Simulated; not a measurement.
# CaF6Ti, a composed functional: a self-consistent calculation at fixed positions

Program: an electronic-structure code (development build), plane waves with its own PAW datasets. The cell is strained, with displaced atoms. It was generated, and needn't be a real material.

## Input

Lengths are in Å, energies in eV and positions fractional. Keys for the starting density, mixing and convergence are left out.

```yaml
crystal:
  lattice:
    - [2.902067, 1.508936, 4.749355]
    - [-2.941759, 1.614048, 4.736499]
    - [-2.830883, -4.906395, 0.09061]
  atoms:
    - { symbol: Ca, position: [0.035948, 0.482547, 0.503628] }
    - { symbol: F, position: [0.4162, 0.75506, 0.23621] }
    - { symbol: F, position: [0.991118, 0.201161, 0.712126] }
    - { symbol: F, position: [0.968525, 0.241609, 0.231759] }
    - { symbol: F, position: [0.559797, 0.278683, 0.77767] }
    - { symbol: F, position: [0.07067, 0.740434, 0.767306] }
    - { symbol: F, position: [0.058574, 0.759446, 0.245007] }
    - { symbol: Ti, position: [0.987871, 0.999433, 0.968025] }
kpoints:
  mp_grid: { grid: [3, 2, 2], shift: [0, 0, 0] }
magnetization:
  spin_polarized: false
scf:
  occupations: { method: fermi_dirac }
hamiltonian:
  pseudopotentials: { kind: paw }
  xc:
    exchange: pbe
    correlation: pbe
    exx: { coeff: 0.457, omega: 0.243 }
basis:
  ecutwfc: 420
```

## Result

The hybrid ran on the mesh above. Its free energy and density were then corrected to a 4×4×4 mesh, by adding the change that a PBE run showed between the two meshes.

- Free energy: -9176.9563 eV per cell, -1147.1195 eV per atom (its zero depends on the PAW datasets)
- Valence electrons: 64
- k-points at the start of the run: 8
- Spin: not polarised

Electrons near each atom are the smooth valence density's integral over a sphere (radii in Å: Ca 1.40, F 0.96, Ti 1.40). The spheres may overlap, only waves up to 11 Å⁻¹ are summed, and the values aren't ionic charges.

| Atom | Electrons |
|---|---|
| Ca 1 | 8.58 |
| F 2 | 6.81 |
| F 3 | 6.83 |
| F 4 | 6.79 |
| F 5 | 6.82 |
| F 6 | 6.81 |
| F 7 | 6.84 |
| Ti 8 | 12.14 |

Long-wave Fourier components of the smooth valence density, as its integral over the cell times exp(-iG·r), in electrons:

| h k l | d, Å | Re | Im |
|---|---|---|---|
| 0 1 0 | 4.781 | 2.94 | -0.40 |
| 1 1 0 | 4.772 | 17.3 | 0.84 |
| 0 0 1 | 4.738 | 3.20 | 1.59 |
| 1 0 -1 | 4.658 | 4.33 | 0.81 |
| 1 0 0 | 4.207 | 28.0 | -5.20 |
| 0 1 1 | 4.105 | 26.3 | 2.78 |
| 1 1 -1 | 4.002 | 26.9 | -0.35 |
| 1 1 1 | 2.956 | 3.00 | 3.42 |
| 0 1 -1 | 2.921 | 1.12 | 0.83 |
| 1 -1 -1 | 2.920 | 1.02 | -7.39 |
| 1 2 0 | 2.901 | 1.64 | -1.45 |
| 2 1 -1 | 2.879 | 4.94 | -1.46 |
| 1 0 -2 | 2.831 | 1.50 | 4.42 |
| 1 0 1 | 2.532 | -3.35 | 2.23 |

This state isn't known to be the ground state.
